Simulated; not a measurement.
# Bi2Fe2Mo6, a composed functional: a self-consistent calculation at fixed positions

Program: an electronic-structure code (development build), plane waves with its own PAW datasets. The cell is a known structure type with other elements put in, at an estimated volume. It was generated, and needn't be a real material.

## Input

Lengths are in Å, energies in eV and positions fractional. Keys for the starting density, mixing and convergence are left out.

```yaml
crystal:
  lattice:
    - [6.26014274, 0.0, 0.0]
    - [-3.13007137, 5.42144308, 0.0]
    - [0.0, -3.61429166, 5.18771483]
  atoms:
    - { symbol: Bi, position: [0.0, 0.0, 0.0] }
    - { symbol: Bi, position: [0.5, 0.0, 0.5] }
    - { symbol: Fe, position: [0.22021, 0.44042, 0.66063] }
    - { symbol: Fe, position: [0.72021, 0.44042, 0.16063] }
    - { symbol: Mo, position: [0.39873, 0.92176, 0.85549] }
    - { symbol: Mo, position: [0.93373, 0.33246, 0.85549] }
    - { symbol: Mo, position: [0.52303, 0.45676, 0.85549] }
    - { symbol: Mo, position: [0.43373, 0.45676, 0.35549] }
    - { symbol: Mo, position: [0.02303, 0.92176, 0.35549] }
    - { symbol: Mo, position: [0.89873, 0.33246, 0.35549] }
kpoints:
  mp_grid: { grid: [4, 4, 4], shift: [0.0, 0.0, 0.0] }
magnetization:
  spin_polarized: false
scf:
  occupations: { method: gaussian, width: 0.0104 }
  lower_state_search: "off"
hamiltonian:
  pseudopotentials: { kind: paw }
  xc: { exchange: b88, correlation: lda }
basis:
  ecutwfc: 420
```

## Result

- Free energy: -64203.2745 eV per cell, -6420.3274 eV per atom (its zero depends on the PAW datasets)
- Energy extrapolated to zero smearing: -64203.2742 eV per cell
- Valence electrons: 146
- k-points at the start of the run: 13
- Spin: not polarised

Electrons near each atom are the smooth valence density's integral over a sphere (radii in Å: Bi 1.40, Fe 1.40, Mo 1.40). The spheres may overlap, only waves up to 11 Å⁻¹ are summed, and the values aren't ionic charges.

| Atom | Electrons |
|---|---|
| Bi 1 | 13.40 |
| Bi 2 | 13.40 |
| Fe 3 | 17.34 |
| Fe 4 | 17.34 |
| Mo 5 | 12.96 |
| Mo 6 | 12.96 |
| Mo 7 | 12.96 |
| Mo 8 | 12.96 |
| Mo 9 | 12.96 |
| Mo 10 | 12.96 |

Long-wave Fourier components of the smooth valence density, as its integral over the cell times exp(-iG·r), in electrons:

| h k l | d, Å | Re | Im |
|---|---|---|---|
| 0 1 0 | 4.448 | -15.7 | -24.0 |
| 1 0 -1 | 4.448 | -15.7 | 24.0 |
| 1 -1 1 | 4.448 | -15.7 | -24.0 |
| 0 1 -2 | 3.161 | 25.9 | -4.39 |
| 1 0 1 | 3.161 | 25.9 | 4.39 |
| 1 -1 -1 | 3.161 | 25.9 | -4.39 |
| 1 1 -1 | 3.130 | 22.3 | 0.00 |
| 1 -2 1 | 3.130 | 22.3 | 0.00 |
| 2 -1 0 | 3.130 | 22.3 | 0.00 |
| 1 1 -2 | 2.680 | -15.7 | -12.2 |
| 1 -2 2 | 2.680 | 15.7 | -12.2 |
| 1 1 0 | 2.680 | 15.7 | -12.2 |
| 1 -2 0 | 2.680 | -15.7 | -12.2 |
| 2 -1 1 | 2.680 | -15.7 | 12.2 |

This state isn't known to be the ground state.
